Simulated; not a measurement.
# Sb2Mn2Eu, PBE: a self-consistent calculation at fixed positions

Program: an electronic-structure code (development build), plane waves with its own PAW datasets. The cell is strained, with displaced atoms. It was generated, and needn't be a real material.

## Input

Lengths are in Å, energies in eV and positions fractional. Keys for the starting density, mixing and convergence are left out.

```yaml
crystal:
  lattice:
    - [4.402932, -0.008417, 0.064157]
    - [-2.208755, 3.925559, -0.050859]
    - [0.107537, -0.036348, 7.402174]
  atoms:
    - { symbol: Sb, position: [0.304152, 0.627759, 0.290517] }
    - { symbol: Sb, position: [0.637975, 0.29882, 0.783986] }
    - { symbol: Mn, position: [0.322506, 0.667288, 0.61984] }
    - { symbol: Mn, position: [0.676811, 0.443928, 0.378988] }
    - { symbol: Eu, position: [0.007479, 0.990628, 0.025051] }
kpoints:
  mp_grid: { grid: [5, 5, 3], shift: [0.5, 0.5, 0.0] }
magnetization:
  spin_polarized: false
scf:
  occupations: { method: fermi_dirac }
  lower_state_search: "off"
hamiltonian:
  pseudopotentials: { kind: paw }
  xc: pbe
basis:
  ecutwfc: 420
```

## Result

- Free energy: -29524.2256 eV per cell, -5904.8451 eV per atom (its zero depends on the PAW datasets)
- Energy extrapolated to zero smearing: -29523.6354 eV per cell
- Valence electrons: 77
- k-points at the start of the run: 38
- Spin: not polarised

Electrons near each atom are the smooth valence density's integral over a sphere (radii in Å: Sb 1.40, Mn 1.40, Eu 1.40). The spheres may overlap, only waves up to 11 Å⁻¹ are summed, and the values aren't ionic charges.

| Atom | Electrons |
|---|---|
| Sb 1 | 13.47 |
| Sb 2 | 13.17 |
| Mn 3 | 14.22 |
| Mn 4 | 14.43 |
| Eu 5 | 14.73 |

Long-wave Fourier components of the smooth valence density, as its integral over the cell times exp(-iG·r), in electrons:

| h k l | d, Å | Re | Im |
|---|---|---|---|
| 0 0 1 | 7.400 | -6.00 | -2.32 |
| 0 1 0 | 3.921 | -16.1 | 4.42 |
| 1 -1 0 | 3.844 | -4.13 | -2.73 |
| 1 0 0 | 3.833 | -9.27 | -2.48 |
| 0 0 2 | 3.700 | -6.40 | 5.88 |
| 0 1 -1 | 3.479 | 16.6 | -13.1 |
| 1 -1 1 | 3.454 | 16.7 | -11.6 |
| 0 1 1 | 3.451 | 30.3 | -1.96 |
| 1 0 1 | 3.432 | 14.6 | -1.14 |
| 1 0 -1 | 3.375 | 19.5 | 8.05 |
| 1 -1 -1 | 3.370 | 11.6 | 3.79 |
| 1 -1 2 | 2.707 | 31.6 | -0.61 |
| 0 1 -2 | 2.704 | 2.48 | 13.6 |
| 1 0 2 | 2.690 | -1.34 | -5.74 |

This state isn't known to be the ground state.
